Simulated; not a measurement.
# F6MoNa, PBEsol: a self-consistent calculation at fixed positions

Program: an electronic-structure code (development build), plane waves with its own PAW datasets. The cell is strained, with displaced atoms. It was generated, and needn't be a real material.

## Input

Lengths are in Å, energies in eV and positions fractional. Keys for the starting density, mixing and convergence are left out.

```yaml
crystal:
  lattice:
    - [0.109161, 4.110556, 4.146346]
    - [4.153927, 0.074712, 4.180795]
    - [4.1688, 4.159877, 0.05984]
  atoms:
    - { symbol: F, position: [0.798703, 0.219445, 0.172813] }
    - { symbol: F, position: [0.21615, 0.789032, 0.219148] }
    - { symbol: F, position: [0.204181, 0.78471, 0.802956] }
    - { symbol: F, position: [0.785518, 0.217161, 0.771962] }
    - { symbol: F, position: [0.220202, 0.210956, 0.771656] }
    - { symbol: F, position: [0.784987, 0.799635, 0.18244] }
    - { symbol: Mo, position: [0.962569, 0.004282, 0.996774] }
    - { symbol: Na, position: [0.499191, 0.466143, 0.515034] }
kpoints:
  mp_grid: { grid: [4, 4, 4], shift: [0.5, 0.5, 0.5] }
magnetization:
  spin_polarized: false
scf:
  occupations: { method: fermi_dirac }
  lower_state_search: "off"
hamiltonian:
  pseudopotentials: { kind: paw }
  xc: pbesol
basis:
  ecutwfc: 420
```

## Result

- Free energy: -11175.1203 eV per cell, -1396.8900 eV per atom (its zero depends on the PAW datasets)
- Energy extrapolated to zero smearing: -11175.0052 eV per cell
- Valence electrons: 65
- k-points at the start of the run: 32
- Spin: not polarised

Electrons near each atom are the smooth valence density's integral over a sphere (radii in Å: F 0.96, Mo 1.40, Na 1.40). The spheres may overlap, only waves up to 11 Å⁻¹ are summed, and the values aren't ionic charges.

| Atom | Electrons |
|---|---|
| F 1 | 6.97 |
| F 2 | 6.73 |
| F 3 | 6.88 |
| F 4 | 6.95 |
| F 5 | 6.76 |
| F 6 | 7.03 |
| Mo 7 | 16.99 |
| Na 8 | 8.30 |

Long-wave Fourier components of the smooth valence density, as the integral over the cell of the density times exp(-iG·r), in electrons:

| h k l | d, Å | Re | Im |
|---|---|---|---|
| 1 1 1 | 4.843 | 11.2 | 1.61 |
| 0 0 1 | 4.750 | 13.4 | 1.97 |
| 0 1 0 | 4.726 | 11.9 | -2.08 |
| 1 0 0 | 4.674 | 11.5 | 1.89 |
| 1 1 0 | 4.133 | 30.3 | 3.50 |
| 0 1 1 | 4.105 | 31.6 | 1.66 |
| 1 0 1 | 4.096 | 29.4 | 3.85 |
| 1 2 1 | 2.946 | 5.41 | 2.53 |
| 1 1 2 | 2.944 | 5.96 | 3.21 |
| 2 1 1 | 2.918 | 3.89 | 3.87 |
| 0 1 -1 | 2.901 | 5.07 | 2.80 |
| 1 0 -1 | 2.880 | 6.82 | 4.07 |
| 1 -1 0 | 2.857 | 5.00 | 0.51 |
| 2 2 1 | 2.515 | -2.67 | 0.46 |

This state isn't known to be the ground state.
